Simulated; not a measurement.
# In4Se4, PBE: a self-consistent calculation at fixed positions

Program: an electronic-structure code (development build), plane waves with its own PAW datasets. The cell is a known structure type with other elements put in, at an estimated volume. It was generated, and needn't be a real material.

## Input

Lengths are in Å, energies in eV and positions fractional. Keys for the starting density, mixing and convergence are left out.

```yaml
crystal:
  lattice:
    - [4.593984, 0.0, 0.0]
    - [0.0, 11.006119, 0.0]
    - [0.0, 0.0, 4.074808]
  atoms:
    - { symbol: In, position: [0.125, 0.121, 0.25] }
    - { symbol: In, position: [0.875, 0.879, 0.75] }
    - { symbol: In, position: [0.625, 0.379, 0.75] }
    - { symbol: In, position: [0.375, 0.621, 0.25] }
    - { symbol: Se, position: [0.505, 0.855, 0.25] }
    - { symbol: Se, position: [0.495, 0.145, 0.75] }
    - { symbol: Se, position: [0.005, 0.645, 0.75] }
    - { symbol: Se, position: [0.995, 0.355, 0.25] }
kpoints:
  mp_grid: { grid: [4, 2, 5], shift: [0.0, 0.0, 0.0] }
magnetization:
  spin_polarized: false
scf:
  occupations: { method: fermi_dirac, width: 0.0407 }
  lower_state_search: "off"
hamiltonian:
  pseudopotentials: { kind: paw }
  xc: pbe
basis:
  ecutwfc: 420
```

## Result

- Free energy: -44269.5646 eV per cell, -5533.6956 eV per atom (its zero depends on the PAW datasets)
- Energy extrapolated to zero smearing: -44269.5529 eV per cell
- Valence electrons: 116
- k-points at the start of the run: 18
- Spin: not polarised

Electrons near each atom are the smooth valence density's integral over a sphere (radii in Å: In 1.40, Se 1.40). The spheres may overlap, only waves up to 11 Å⁻¹ are summed, and the values aren't ionic charges.

| Atom | Electrons |
|---|---|
| In 1 | 11.39 |
| In 2 | 11.39 |
| In 3 | 11.39 |
| In 4 | 11.39 |
| Se 5 | 15.04 |
| Se 6 | 15.04 |
| Se 7 | 15.04 |
| Se 8 | 15.04 |

Long-wave Fourier components of the smooth valence density, as its integral over the cell times exp(-iG·r), in electrons:

| h k l | d, Å | Re | Im |
|---|---|---|---|
| 0 2 0 | 5.503 | -11.8 | 0.00 |
| 1 1 0 | 4.239 | -12.2 | 0.00 |
| 1 -1 0 | 4.239 | -12.2 | 0.00 |
| 1 2 0 | 3.527 | -25.5 | 0.00 |
| 1 -2 0 | 3.527 | 25.5 | 0.00 |
| 0 2 1 | 3.275 | 12.3 | 0.00 |
| 0 2 -1 | 3.275 | -12.3 | 0.00 |
| 1 0 1 | 3.048 | -20.1 | 0.00 |
| 1 0 -1 | 3.048 | 20.1 | 0.00 |
| 1 1 1 | 2.938 | -48.4 | 0.00 |
| 1 1 -1 | 2.938 | 48.4 | 0.00 |
| 1 -1 1 | 2.938 | 48.4 | 0.00 |
| 1 -1 -1 | 2.938 | -48.4 | 0.00 |
| 1 3 0 | 2.867 | 25.6 | 0.00 |

This state isn't known to be the ground state.
